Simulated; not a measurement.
# Au4Pr2, PBE: a self-consistent calculation at fixed positions

Program: an electronic-structure code (development build), plane waves with its own PAW datasets. The cell is strained, with displaced atoms. It was generated, and needn't be a real material.

## Input

Lengths are in Å, energies in eV and positions fractional. Keys for the starting density, mixing and convergence are left out.

```yaml
crystal:
  lattice:
    - [-2.362601, 3.550993, 4.10301]
    - [4.705199, -0.013985, 0.000612]
    - [2.341527, 3.551939, -4.115863]
  atoms:
    - { symbol: Au, position: [0.201895, 0.1331, 0.873362] }
    - { symbol: Au, position: [0.659477, 0.17949, 0.301177] }
    - { symbol: Au, position: [0.804212, 0.894468, 0.073614] }
    - { symbol: Au, position: [0.371631, 0.78668, 0.736296] }
    - { symbol: Pr, position: [0.76212, 0.536399, 0.761074] }
    - { symbol: Pr, position: [0.253446, 0.455505, 0.271934] }
kpoints:
  mp_grid: { grid: [4, 5, 4], shift: [0.0, 0.0, 0.5] }
magnetization:
  spin_polarized: false
scf:
  occupations: { method: fermi_dirac }
  lower_state_search: "off"
hamiltonian:
  pseudopotentials: { kind: paw }
  xc: pbe
basis:
  ecutwfc: 420
```

## Result

- Free energy: -66469.0235 eV per cell, -11078.1706 eV per atom (its zero depends on the PAW datasets)
- Energy extrapolated to zero smearing: -66468.5610 eV per cell
- Valence electrons: 102
- k-points at the start of the run: 40
- Spin: not polarised

Electrons near each atom are the smooth valence density's integral over a sphere (radii in Å: Au 1.40, Pr 1.40). The spheres may overlap, only waves up to 11 Å⁻¹ are summed, and the values aren't ionic charges.

| Atom | Electrons |
|---|---|
| Au 1 | 18.02 |
| Au 2 | 17.87 |
| Au 3 | 18.03 |
| Au 4 | 17.97 |
| Pr 5 | 10.46 |
| Pr 6 | 10.38 |

Long-wave Fourier components of the smooth valence density, as its integral over the cell times exp(-iG·r), in electrons:

| h k l | d, Å | Re | Im |
|---|---|---|---|
| 0 0 1 | 5.384 | 18.7 | 5.21 |
| 1 0 0 | 5.365 | -9.20 | 1.76 |
| 1 0 -1 | 4.110 | -11.5 | 2.13 |
| 0 1 0 | 4.084 | 15.3 | -1.21 |
| 1 -1 -1 | 4.083 | 11.6 | -2.99 |
| 1 -1 0 | 3.933 | 1.95 | 6.86 |
| 0 1 1 | 3.912 | -3.39 | 2.82 |
| 1 0 1 | 3.551 | 31.2 | 0.19 |
| 0 1 -1 | 2.845 | 25.6 | 3.56 |
| 2 -1 -1 | 2.838 | -6.25 | 0.41 |
| 1 -1 -2 | 2.836 | 10.7 | 1.39 |
| 1 1 0 | 2.831 | 0.00 | 1.15 |
| 0 0 2 | 2.692 | -21.9 | 8.60 |
| 1 -1 1 | 2.689 | 26.7 | 4.07 |

This state isn't known to be the ground state.
